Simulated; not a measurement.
# Ca3Li3Hg3, r2SCAN: a self-consistent calculation at fixed positions

Program: an electronic-structure code (development build), plane waves with its own PAW datasets. The cell is a known structure type with other elements put in, at an estimated volume. It was generated, and needn't be a real material.

## Input

Lengths are in Å, energies in eV and positions fractional. Keys for the starting density, mixing and convergence are left out.

```yaml
crystal:
  lattice:
    - [2.426477, 4.202778, 0.0]
    - [-2.426477, 4.202778, 0.0]
    - [0.0, 0.0, 10.811669]
  atoms:
    - { symbol: Ca, position: [0.0, 0.0, 0.3342] }
    - { symbol: Ca, position: [0.0, 0.0, 0.6658] }
    - { symbol: Ca, position: [0.0, 0.0, 0.0] }
    - { symbol: Li, position: [0.6667, 0.6666, 0.208] }
    - { symbol: Li, position: [0.6666, 0.6667, 0.792] }
    - { symbol: Li, position: [0.3333, 0.3334, 0.5] }
    - { symbol: Hg, position: [0.3333, 0.3334, 0.1533] }
    - { symbol: Hg, position: [0.3334, 0.3333, 0.8467] }
    - { symbol: Hg, position: [0.6667, 0.6666, 0.5] }
kpoints:
  mp_grid: { grid: [4, 4, 2], shift: [0.0, 0.0, 0.5] }
magnetization:
  spin_polarized: false
scf:
  occupations: { method: fermi_dirac, width: 0.0153 }
  lower_state_search: "off"
hamiltonian:
  pseudopotentials: { kind: paw }
  xc: r2scan
basis:
  ecutwfc: 500
```

## Result

- Free energy: -47567.1378 eV per cell, -5285.2375 eV per atom (its zero depends on the PAW datasets)
- Energy extrapolated to zero smearing: -47567.1336 eV per cell
- Valence electrons: 99
- k-points at the start of the run: 16
- Spin: not polarised

Electrons near each atom are the smooth valence density's integral over a sphere (radii in Å: Ca 1.40, Li 1.40, Hg 1.40). The spheres may overlap, only waves up to 11 Å⁻¹ are summed, and the values aren't ionic charges.

| Atom | Electrons |
|---|---|
| Ca 1 | 8.37 |
| Ca 2 | 8.37 |
| Ca 3 | 8.36 |
| Li 4 | 2.64 |
| Li 5 | 2.64 |
| Li 6 | 2.66 |
| Hg 7 | 18.62 |
| Hg 8 | 18.62 |
| Hg 9 | 18.65 |

Long-wave Fourier components of the smooth valence density, as its integral over the cell times exp(-iG·r), in electrons:

| h k l | d, Å | Re | Im |
|---|---|---|---|
| 0 0 1 | 10.812 | 1.27 | 0.00 |
| 0 0 2 | 5.406 | 3.62 | 0.00 |
| 0 1 0 | 4.203 | -5.66 | -11.6 |
| 1 0 0 | 4.203 | -5.65 | -11.6 |
| 1 1 0 | 4.203 | -5.65 | 11.6 |
| 0 1 1 | 3.917 | -0.60 | -25.0 |
| 0 1 -1 | 3.917 | -0.61 | -25.0 |
| 1 0 1 | 3.917 | -0.62 | -25.0 |
| 1 0 -1 | 3.917 | -0.61 | -25.0 |
| 1 1 1 | 3.917 | -0.61 | 25.0 |
| 1 1 -1 | 3.917 | -0.61 | 25.0 |
| 0 0 3 | 3.604 | -28.0 | 0.00 |
| 0 1 2 | 3.318 | -1.22 | 15.3 |
| 0 1 -2 | 3.318 | -1.23 | 15.3 |

This state isn't known to be the ground state.
